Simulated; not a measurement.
# SeS6, BLYP: a self-consistent calculation at fixed positions

Program: an electronic-structure code (development build), plane waves with its own PAW datasets. The system is an isolated atom, molecule or cluster in a periodic box.

## Input

Lengths are in Å, energies in eV and positions fractional. Keys for the starting density, mixing and convergence are left out.

```yaml
crystal:
  lattice:
    - [14.474126, 0.0, 0.0]
    - [0.0, 14.474126, 0.0]
    - [0.0, 0.0, 14.474126]
  atoms:
    - { symbol: Se, position: [0.5, 0.5, 0.5] }
    - { symbol: S, position: [0.630940512, 0.5, 0.5] }
    - { symbol: S, position: [0.5, 0.630940512, 0.5] }
    - { symbol: S, position: [0.369059488, 0.5, 0.5] }
    - { symbol: S, position: [0.5, 0.369059488, 0.5] }
    - { symbol: S, position: [0.5, 0.5, 0.630940512] }
    - { symbol: S, position: [0.5, 0.5, 0.369059488] }
kpoints:
  mp_grid: { grid: [1, 1, 1], shift: [0.0, 0.0, 0.0] }
magnetization:
  spin_polarized: false
scf:
  occupations: { method: fermi_dirac }
  lower_state_search: "off"
hamiltonian:
  pseudopotentials: { kind: paw }
  xc: blyp
basis:
  ecutwfc: 420
```

## Result

- Free energy: -10901.9967 eV per cell, -1557.4281 eV per atom (its zero depends on the PAW datasets)
- Energy extrapolated to zero smearing: -10901.9965 eV per cell
- Valence electrons: 52
- k-points at the start of the run: 1
- Spin: not polarised

Electrons near each atom are the smooth valence density's integral over a sphere (radii in Å: Se 1.40, S 1.32). The spheres may overlap, only waves up to 11 Å⁻¹ are summed, and the values aren't ionic charges.

| Atom | Electrons |
|---|---|
| Se 1 | 18.90 |
| S 2 | 5.64 |
| S 3 | 5.64 |
| S 4 | 5.64 |
| S 5 | 5.64 |
| S 6 | 5.64 |
| S 7 | 5.64 |

Long-wave Fourier components of the smooth valence density, as its integral over the cell times exp(-iG·r), in electrons:

| h k l | d, Å | Re | Im |
|---|---|---|---|
| 0 0 1 | 14.474 | -46.6 | 0.00 |
| 0 1 0 | 14.474 | -46.6 | 0.00 |
| 1 0 0 | 14.474 | -46.6 | 0.00 |
| 0 1 1 | 10.235 | 41.6 | 0.00 |
| 0 1 -1 | 10.235 | 41.6 | 0.00 |
| 1 0 1 | 10.235 | 41.6 | 0.00 |
| 1 0 -1 | 10.235 | 41.6 | 0.00 |
| 1 1 0 | 10.235 | 41.6 | 0.00 |
| 1 -1 0 | 10.235 | 41.6 | 0.00 |
| 1 1 1 | 8.357 | -36.9 | 0.00 |
| 1 1 -1 | 8.357 | -36.9 | 0.00 |
| 1 -1 1 | 8.357 | -36.9 | 0.00 |
| 1 -1 -1 | 8.357 | -36.9 | 0.00 |
| 0 0 2 | 7.237 | 34.5 | 0.00 |

This state isn't known to be the ground state.
